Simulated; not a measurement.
# HoPb, revPBE with spin-orbit coupling: a self-consistent calculation at fixed positions

Program: an electronic-structure code (development build), plane waves with its own PAW datasets. The cell is a known structure type with other elements put in, then strained and with its atoms displaced. It was generated, and needn't be a real material.

## Input

Lengths are in Å, energies in eV and positions fractional. Keys for the starting density, mixing and convergence are left out.

```yaml
crystal:
  lattice:
    - [4.287435, -0.04037, 0.016683]
    - [-0.04037, 4.476385, -0.057991]
    - [0.020716, -0.072014, 5.467688]
  atoms:
    - { symbol: Ho, position: [0.545124, 0.50582, 0.478815], spin: 4, spin_axis: [0.92197, -0.27413, 0.27356] }
    - { symbol: Pb, position: [0.972012, 0.017742, 0.005146] }
kpoints:
  mp_grid: { grid: [4, 4, 4], shift: [0.5, 0.5, 0.5] }
magnetization:
  noncollinear: true
  spin_orbit: true
scf:
  occupations: { method: fermi_dirac, width: 0.0818 }
hamiltonian:
  pseudopotentials: { kind: paw_fr }
  xc: revpbe
basis:
  ecutwfc: 420
```

## Result

- Free energy: -23296.3219 eV per cell, -11648.1610 eV per atom (its zero depends on the PAW datasets)
- Energy extrapolated to zero smearing: -23296.2800 eV per cell
- Valence electrons: 35
- k-points at the start of the run: 64
- Spin: spinor wavefunctions
- Total spin moment of the cell: about (2.8, 0.0, 1.2) μB

Electrons near each atom are the smooth valence density's integral over a sphere (radii in Å: Ho 1.40, Pb 1.40). The spheres may overlap, only waves up to 11 Å⁻¹ are summed, and the values aren't ionic charges. The spin moments are the program's own, under a smooth weight round each atom that overlaps its neighbours', so an atom can show some of a neighbour's spin and they needn't add up to the total.

| Atom | Electrons | Spin moment (x, y, z), μB |
|---|---|---|
| Ho 1 | 18.69 | 2.69, -0.01, 1.10 |
| Pb 2 | 11.93 | 0.00, 0.00, 0.00 |

Long-wave Fourier components of the smooth valence density, as its integral over the cell times exp(-iG·r), in electrons:

| h k l | d, Å | Re | Im |
|---|---|---|---|
| 0 0 1 | 5.466 | -6.20 | -2.73 |
| 0 1 0 | 4.475 | -6.26 | -0.55 |
| 1 0 0 | 4.287 | -5.67 | 6.32 |
| 0 1 -1 | 3.507 | 23.2 | -3.19 |
| 0 1 1 | 3.419 | 22.9 | 0.21 |
| 1 0 1 | 3.385 | 22.7 | -0.99 |
| 1 0 -1 | 3.361 | 21.4 | -4.17 |
| 1 -1 0 | 3.124 | 21.0 | -1.20 |
| 1 1 0 | 3.068 | 20.7 | -3.85 |
| 1 -1 1 | 2.740 | -6.24 | 3.16 |
| 0 0 2 | 2.733 | 18.9 | 2.95 |
| 1 1 -1 | 2.690 | -4.85 | 6.16 |
| 1 -1 -1 | 2.685 | -5.53 | 6.73 |
| 1 1 1 | 2.661 | -5.87 | 2.55 |

This state isn't known to be the ground state. An open f shell has many self-consistent states, and a run often ends in a higher one.
